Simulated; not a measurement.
# La2PdO4, BLYP: a self-consistent calculation at fixed positions

Program: an electronic-structure code (development build), plane waves with its own PAW datasets. The cell is a slab in vacuum. It was generated, and needn't be a real material.

## Input

Lengths are in Å, energies in eV and positions fractional. Keys for the starting density, mixing and convergence are left out.

```yaml
crystal:
  lattice:
    - [7.119794, 0.0, 0.0]
    - [2.454636, 5.393836, 0.0]
    - [0.0, 0.0, 18.72948406]
  atoms:
    - { symbol: La, position: [0.297067, 0.723214, 0.53437949] }
    - { symbol: La, position: [0.701704, 0.020594, 0.54617009] }
    - { symbol: Pd, position: [0.994469, 0.375424, 0.54601801] }
    - { symbol: O, position: [0.994988, 0.62535, 0.46505274] }
    - { symbol: O, position: [0.994458, 0.131378, 0.4629878] }
    - { symbol: O, position: [0.508678, 0.892706, 0.45749171] }
    - { symbol: O, position: [0.488223, 0.390927, 0.45382991] }
kpoints:
  mp_grid: { grid: [3, 4, 1], shift: [0.5, 0.5, 0.0] }
magnetization:
  spin_polarized: false
scf:
  occupations: { method: fermi_dirac }
  lower_state_search: "off"
hamiltonian:
  pseudopotentials: { kind: paw }
  xc: blyp
efield:
  axis: 3
  dipole_correction: true
  amplitude: -0.122
basis:
  ecutwfc: 420
```

## Result

- Free energy: -21797.7107 eV per cell, -3113.9587 eV per atom (its zero depends on the PAW datasets)
- Energy extrapolated to zero smearing: -21797.5738 eV per cell
- Valence electrons: 64
- k-points at the start of the run: 6
- Spin: not polarised

Electrons near each atom are the smooth valence density's integral over a sphere (radii in Å: La 1.40, Pd 1.40, O 0.95). The spheres may overlap, only waves up to 11 Å⁻¹ are summed, and the values aren't ionic charges.

| Atom | Electrons |
|---|---|
| La 1 | 8.12 |
| La 2 | 8.08 |
| Pd 3 | 17.06 |
| O 4 | 5.33 |
| O 5 | 5.32 |
| O 6 | 5.34 |
| O 7 | 5.33 |

Long-wave Fourier components of the smooth valence density, as its integral over the cell times exp(-iG·r), in electrons:

| h k l | d, Å | Re | Im |
|---|---|---|---|
| 0 0 1 | 18.730 | -60.7 | 4.08 |
| 0 0 2 | 9.365 | 51.5 | -6.84 |
| 1 0 0 | 6.480 | 11.4 | 0.81 |
| 0 0 3 | 6.243 | -38.7 | 7.75 |
| 1 0 1 | 6.124 | -11.5 | 3.49 |
| 1 0 -1 | 6.124 | -10.2 | -4.77 |
| 0 1 0 | 5.394 | -5.06 | -4.82 |
| 1 1 0 | 5.385 | -5.23 | -4.56 |
| 1 0 2 | 5.329 | 10.6 | -7.41 |
| 1 0 -2 | 5.329 | 8.44 | 7.76 |
| 0 1 1 | 5.183 | 6.53 | 3.16 |
| 0 1 -1 | 5.183 | 3.17 | 5.74 |
| 1 1 1 | 5.175 | 6.49 | 2.57 |
| 1 1 -1 | 5.175 | 3.34 | 6.21 |

This state isn't known to be the ground state.
